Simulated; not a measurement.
# Y2MoMgO6, PBE: a self-consistent calculation at fixed positions

Program: an electronic-structure code (development build), plane waves with its own PAW datasets. The cell is a known structure type with other elements put in, then strained and with its atoms displaced. It was generated, and needn't be a real material.

## Input

Lengths are in Å, energies in eV and positions fractional. Keys for the starting density, mixing and convergence are left out.

```yaml
crystal:
  lattice:
    - [-0.00216, 5.499512, 0.0501]
    - [5.48205, -0.002525, 0.034601]
    - [2.713447, 2.712224, -3.874809]
  atoms:
    - { symbol: "Y", position: [0.253665, 0.739533, 0.493651] }
    - { symbol: "Y", position: [0.741033, 0.235932, 0.483703] }
    - { symbol: Mo, position: [0.980174, 0.998248, 0.005615] }
    - { symbol: Mg, position: [0.486668, 0.466139, 0.001441] }
    - { symbol: O, position: [0.262504, 0.225674, 0.494248] }
    - { symbol: O, position: [0.761831, 0.773582, 0.489713] }
    - { symbol: O, position: [0.215576, 0.286303, 0.98879] }
    - { symbol: O, position: [0.800759, 0.731865, 0.979965] }
    - { symbol: O, position: [0.27766, 0.793718, 0.987032] }
    - { symbol: O, position: [0.738197, 0.210961, 0.009974] }
kpoints:
  mp_grid: { grid: [4, 4, 5], shift: [0.5, 0.5, 0.5] }
magnetization:
  spin_polarized: false
scf:
  occupations: { method: fermi_dirac }
  lower_state_search: "off"
hamiltonian:
  pseudopotentials: { kind: paw }
  xc: pbe
basis:
  ecutwfc: 420
```

## Result

- Free energy: -17991.3392 eV per cell, -1799.1339 eV per atom (its zero depends on the PAW datasets)
- Energy extrapolated to zero smearing: -17991.2389 eV per cell
- Valence electrons: 82
- k-points at the start of the run: 40
- Spin: not polarised

Electrons near each atom are the smooth valence density's integral over a sphere (radii in Å: Y 1.40, Mo 1.40, Mg 1.40, O 0.95). The spheres may overlap, only waves up to 11 Å⁻¹ are summed, and the values aren't ionic charges.

| Atom | Electrons |
|---|---|
| Y 1 | 8.66 |
| Y 2 | 8.68 |
| Mo 3 | 14.25 |
| Mg 4 | 10.39 |
| O 5 | 5.73 |
| O 6 | 5.76 |
| O 7 | 5.78 |
| O 8 | 5.76 |
| O 9 | 5.72 |
| O 10 | 5.86 |

Long-wave Fourier components of the smooth valence density, as its integral over the cell times exp(-iG·r), in electrons:

| h k l | d, Å | Re | Im |
|---|---|---|---|
| 1 0 0 | 4.540 | 2.88 | 0.39 |
| 0 1 0 | 4.519 | 4.95 | -1.54 |
| 0 1 1 | 4.464 | -0.10 | -2.12 |
| 1 0 1 | 4.462 | 5.21 | 0.47 |
| 0 0 1 | 3.916 | 14.3 | -0.79 |
| 1 -1 0 | 3.884 | 13.3 | 0.50 |
| 1 1 1 | 3.880 | 13.6 | 0.28 |
| 1 1 0 | 2.788 | 14.0 | 4.96 |
| 1 -1 -1 | 2.763 | 13.8 | -0.23 |
| 1 -1 1 | 2.753 | 14.1 | 0.99 |
| 2 0 1 | 2.749 | 15.5 | 3.50 |
| 0 2 1 | 2.741 | 14.9 | 5.56 |
| 1 1 2 | 2.726 | 13.8 | 3.16 |
| 1 0 -1 | 2.376 | 0.04 | 0.10 |

This state isn't known to be the ground state.
